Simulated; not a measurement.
# H2Se, HSE06: a self-consistent calculation at fixed positions

Program: an electronic-structure code (development build), plane waves with its own PAW datasets. The cell is a crystal's, with a point defect. It was generated, and needn't be a real material.

## Input

Lengths are in Å, energies in eV and positions fractional. Keys for the starting density, mixing and convergence are left out.

```yaml
crystal:
  lattice:
    - [-0.064545, 2.958325, 3.045306]
    - [2.948859, -0.021914, 3.002675]
    - [2.945292, 2.912127, -0.018347]
  atoms:
    - { symbol: H, position: [0.191306, 0.257867, 0.231005] }
    - { symbol: Se, position: [0.765787, 0.716414, 0.730059] }
    - { symbol: H, position: [0.013664, 0.99632, 0.002724] }
kpoints:
  mp_grid: { grid: [3, 3, 3], shift: [0, 0, 0] }
magnetization:
  spin_polarized: false
scf:
  occupations: { method: fermi_dirac }
hamiltonian:
  pseudopotentials: { kind: paw }
  xc: hse06
basis:
  ecutwfc: 420
```

## Result

The hybrid ran on the mesh above. Its free energy and density were then corrected to a 5×5×5 mesh, by adding the change that a PBE run showed between the two meshes.

- Free energy: -5496.6971 eV per cell, -1832.2324 eV per atom (its zero depends on the PAW datasets)
- Valence electrons: 18
- k-points at the start of the run: 14
- Spin: not polarised

Electrons near each atom are the smooth valence density's integral over a sphere (radii in Å: H 0.66, Se 1.40). The spheres may overlap, only waves up to 11 Å⁻¹ are summed, and the values aren't ionic charges.

| Atom | Electrons |
|---|---|
| H 1 | 0.35 |
| Se 2 | 14.53 |
| H 3 | 0.36 |

Long-wave Fourier components of the smooth valence density, as the integral over the cell of the density times exp(-iG·r), in electrons:

| h k l | d, Å | Re | Im |
|---|---|---|---|
| 1 0 0 | 3.506 | 2.03 | 11.1 |
| 0 1 0 | 3.442 | -1.93 | 10.9 |
| 0 0 1 | 3.434 | -0.79 | 11.0 |
| 1 1 1 | 3.407 | 3.05 | -10.8 |
| 1 1 0 | 3.033 | -10.7 | -1.41 |
| 0 1 1 | 2.978 | -10.1 | -3.58 |
| 1 0 1 | 2.946 | -10.6 | -0.58 |
| 1 0 -1 | 2.147 | 8.62 | -1.74 |
| 2 1 1 | 2.121 | 8.54 | 1.30 |
| 1 -1 0 | 2.119 | 8.37 | -2.36 |
| 0 1 -1 | 2.105 | 8.67 | 0.62 |
| 1 2 1 | 2.104 | 7.86 | 3.56 |
| 1 1 2 | 2.071 | 7.97 | 2.94 |
| 2 1 0 | 1.839 | 0.14 | -6.96 |

This state isn't known to be the ground state.
